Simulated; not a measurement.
# SnOYb3Si, PBE: a self-consistent calculation at fixed positions

Program: an electronic-structure code (development build), plane waves with its own PAW datasets. The cell is a crystal's, with a point defect. It was generated, and needn't be a real material.

## Input

Lengths are in Å, energies in eV and positions fractional. Keys for the starting density, mixing and convergence are left out.

```yaml
crystal:
  lattice:
    - [4.984955, -0.144137, 0.069926]
    - [-0.144137, 5.086289, 0.098564]
    - [0.069926, 0.098564, 4.94473]
  atoms:
    - { symbol: Sn, position: [0.001249, 0.000989, 0.005736] }
    - { symbol: O, position: [0.504764, 0.500036, 0.49424] }
    - { symbol: Yb, position: [0.00078, 0.503149, 0.501201] }
    - { symbol: Yb, position: [0.503192, 0.993697, 0.506891] }
    - { symbol: Yb, position: [0.505833, 0.495621, 0.000566] }
    - { symbol: Si, position: [0.512425, 0.973942, 0.985343] }
kpoints:
  mp_grid: { grid: [4, 4, 4], shift: [0.0, 0.5, 0.5] }
magnetization:
  spin_polarized: false
scf:
  occupations: { method: fermi_dirac }
  lower_state_search: "off"
hamiltonian:
  pseudopotentials: { kind: paw }
  xc: pbe
basis:
  ecutwfc: 420
```

## Result

- Free energy: -48614.5871 eV per cell, -8102.4312 eV per atom (its zero depends on the PAW datasets)
- Energy extrapolated to zero smearing: -48614.4819 eV per cell
- Valence electrons: 96
- k-points at the start of the run: 32
- Spin: not polarised

Electrons near each atom are the smooth valence density's integral over a sphere (radii in Å: Sn 1.40, O 0.95, Yb 1.40, Si 1.40). The spheres may overlap, only waves up to 11 Å⁻¹ are summed, and the values aren't ionic charges.

| Atom | Electrons |
|---|---|
| Sn 1 | 12.39 |
| O 2 | 5.60 |
| Yb 3 | 22.02 |
| Yb 4 | 22.33 |
| Yb 5 | 22.29 |
| Si 6 | 4.08 |

Long-wave Fourier components of the smooth valence density, as its integral over the cell times exp(-iG·r), in electrons:

| h k l | d, Å | Re | Im |
|---|---|---|---|
| 0 1 0 | 5.077 | -11.9 | 1.05 |
| 1 0 0 | 4.977 | -17.4 | 1.34 |
| 0 0 1 | 4.940 | -11.9 | 0.63 |
| 1 -1 0 | 3.662 | -5.56 | -0.04 |
| 0 1 1 | 3.615 | -2.07 | -0.61 |
| 1 0 1 | 3.560 | -5.55 | -0.63 |
| 0 1 -1 | 3.471 | -2.10 | -2.04 |
| 1 1 0 | 3.455 | -5.42 | -0.52 |
| 1 0 -1 | 3.455 | -5.42 | 1.20 |
| 1 -1 -1 | 2.952 | 51.4 | 0.08 |
| 1 -1 1 | 2.932 | 51.0 | -2.81 |
| 1 1 1 | 2.898 | 50.7 | -1.74 |
| 1 1 -1 | 2.769 | 49.3 | 1.09 |
| 0 2 0 | 2.538 | 55.4 | 1.50 |

This state isn't known to be the ground state.
